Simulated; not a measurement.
# W, r2SCAN0: a self-consistent calculation at fixed positions

Program: an electronic-structure code (development build), plane waves with its own PAW datasets. The cell matches entry 9011611 of the Crystallography Open Database, at 0.984 times its volume per atom.

## Input

Lengths are in Å, energies in eV and positions fractional. Keys for the starting density, mixing and convergence are left out.

```yaml
crystal:
  lattice:
    - [-1.57076617, 1.57076617, 1.57076617]
    - [1.57076617, -1.57076617, 1.57076617]
    - [1.57076617, 1.57076617, -1.57076617]
  atoms:
    - { symbol: W, position: [0.0, 0.0, 0.0], spin: 1.0 }
kpoints:
  mp_grid: { grid: [5, 5, 5], shift: [0, 0, 0] }
magnetization:
  spin_polarized: true
scf:
  occupations: { method: fermi_dirac }
hamiltonian:
  pseudopotentials: { kind: paw }
  xc: r2scan0
basis:
  ecutwfc: 500
```

## Result

The hybrid ran on the mesh above. Its free energy and density were then corrected to a 8×8×8 mesh, by adding the change that an r2SCAN run showed between the two meshes.

- Free energy: -10393.1967 eV per cell, -10393.1967 eV per atom (its zero depends on the PAW datasets)
- Valence electrons: 14
- k-points at the start of the run: 10
- Spin: collinear, with every site's spin moment under 0.01 μB

Electrons near each atom are the smooth valence density's integral over a sphere (radii in Å: W 1.40). The spheres may overlap, only waves up to 11 Å⁻¹ are summed, and the values aren't ionic charges.

| Atom | Electrons |
|---|---|
| W 1 | 12.72 |

Long-wave Fourier components of the smooth valence density, as its integral over the cell times exp(-iG·r), in electrons:

| h k l | d, Å | Re | Im |
|---|---|---|---|
| 0 0 1 | 2.221 | 4.69 | 0.00 |
| 0 1 0 | 2.221 | 4.69 | 0.00 |
| 0 1 -1 | 2.221 | 4.69 | 0.00 |
| 1 0 0 | 2.221 | 4.69 | 0.00 |
| 1 0 -1 | 2.221 | 4.69 | 0.00 |
| 1 -1 0 | 2.221 | 4.69 | 0.00 |
| 1 1 -1 | 1.571 | 2.05 | 0.00 |
| 1 -1 1 | 1.571 | 2.05 | 0.00 |
| 1 -1 -1 | 1.571 | 2.05 | 0.00 |
| 0 1 1 | 1.282 | 0.97 | 0.00 |
| 0 1 -2 | 1.282 | 0.97 | 0.00 |
| 0 2 -1 | 1.282 | 0.97 | 0.00 |
| 1 0 1 | 1.282 | 0.97 | 0.00 |
| 1 0 -2 | 1.282 | 0.97 | 0.00 |

This state isn't known to be the ground state.
